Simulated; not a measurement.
# Cs2TiF6Na, r2SCAN: a self-consistent calculation at fixed positions

Program: an electronic-structure code (development build), plane waves with its own PAW datasets. The cell is disordered. It was generated, and needn't be a real material.

## Input

Lengths are in Å, energies in eV and positions fractional. Keys for the starting density, mixing and convergence are left out.

```yaml
crystal:
  lattice:
    - [5.811663, -0.019694, 0.552537]
    - [0.314093, 5.637826, 0.432714]
    - [-0.66918, -0.852839, 5.550218]
  atoms:
    - { symbol: Cs, position: [0.951465, 0.271278, 0.529841] }
    - { symbol: Cs, position: [0.431539, 0.611604, 0.806614] }
    - { symbol: Ti, position: [0.123039, 0.745816, 0.287606] }
    - { symbol: F, position: [0.959722, 0.877425, 0.941666] }
    - { symbol: F, position: [0.556333, 0.468144, 0.350067] }
    - { symbol: F, position: [0.477855, 0.062058, 0.01059] }
    - { symbol: F, position: [0.310695, 0.388461, 0.267272] }
    - { symbol: F, position: [0.369836, 0.106135, 0.745928] }
    - { symbol: F, position: [0.97601, 0.811963, 0.656231] }
    - { symbol: Na, position: [0.610685, 0.855257, 0.324628] }
kpoints:
  mp_grid: { grid: [3, 3, 3], shift: [0.0, 0.5, 0.5] }
magnetization:
  spin_polarized: false
scf:
  occupations: { method: fermi_dirac, width: 0.0318 }
  lower_state_search: "off"
hamiltonian:
  pseudopotentials: { kind: paw }
  xc: r2scan
basis:
  ecutwfc: 500
```

## Result

- Free energy: -20217.1045 eV per cell, -2021.7104 eV per atom (its zero depends on the PAW datasets)
- Energy extrapolated to zero smearing: -20217.0872 eV per cell
- Valence electrons: 81
- k-points at the start of the run: 14
- Spin: not polarised

Electrons near each atom are the smooth valence density's integral over a sphere (radii in Å: Cs 1.40, Ti 1.40, F 0.96, Na 1.40). The spheres may overlap, only waves up to 11 Å⁻¹ are summed, and the values aren't ionic charges.

| Atom | Electrons |
|---|---|
| Cs 1 | 6.74 |
| Cs 2 | 6.73 |
| Ti 3 | 10.47 |
| F 4 | 6.70 |
| F 5 | 6.78 |
| F 6 | 6.67 |
| F 7 | 6.72 |
| F 8 | 6.67 |
| F 9 | 6.73 |
| Na 10 | 8.34 |

Long-wave Fourier components of the smooth valence density, as its integral over the cell times exp(-iG·r), in electrons:

| h k l | d, Å | Re | Im |
|---|---|---|---|
| 1 0 0 | 5.827 | -5.64 | -9.57 |
| 0 0 1 | 5.635 | -5.54 | -7.58 |
| 0 1 0 | 5.635 | 6.09 | 12.5 |
| 1 1 0 | 4.172 | 0.85 | 15.6 |
| 0 1 -1 | 4.155 | 5.94 | -9.53 |
| 1 0 -1 | 4.091 | -4.25 | -9.40 |
| 1 0 1 | 4.011 | -5.73 | 2.98 |
| 1 -1 0 | 3.939 | 7.44 | -8.38 |
| 0 1 1 | 3.833 | 14.0 | 10.8 |
| 1 1 -1 | 3.478 | -9.38 | 7.17 |
| 1 -1 1 | 3.296 | 5.98 | -3.35 |
| 1 1 1 | 3.241 | 0.80 | 3.74 |
| 1 -1 -1 | 3.165 | -10.4 | -6.09 |
| 2 0 0 | 2.913 | 20.3 | 1.46 |

This state isn't known to be the ground state.
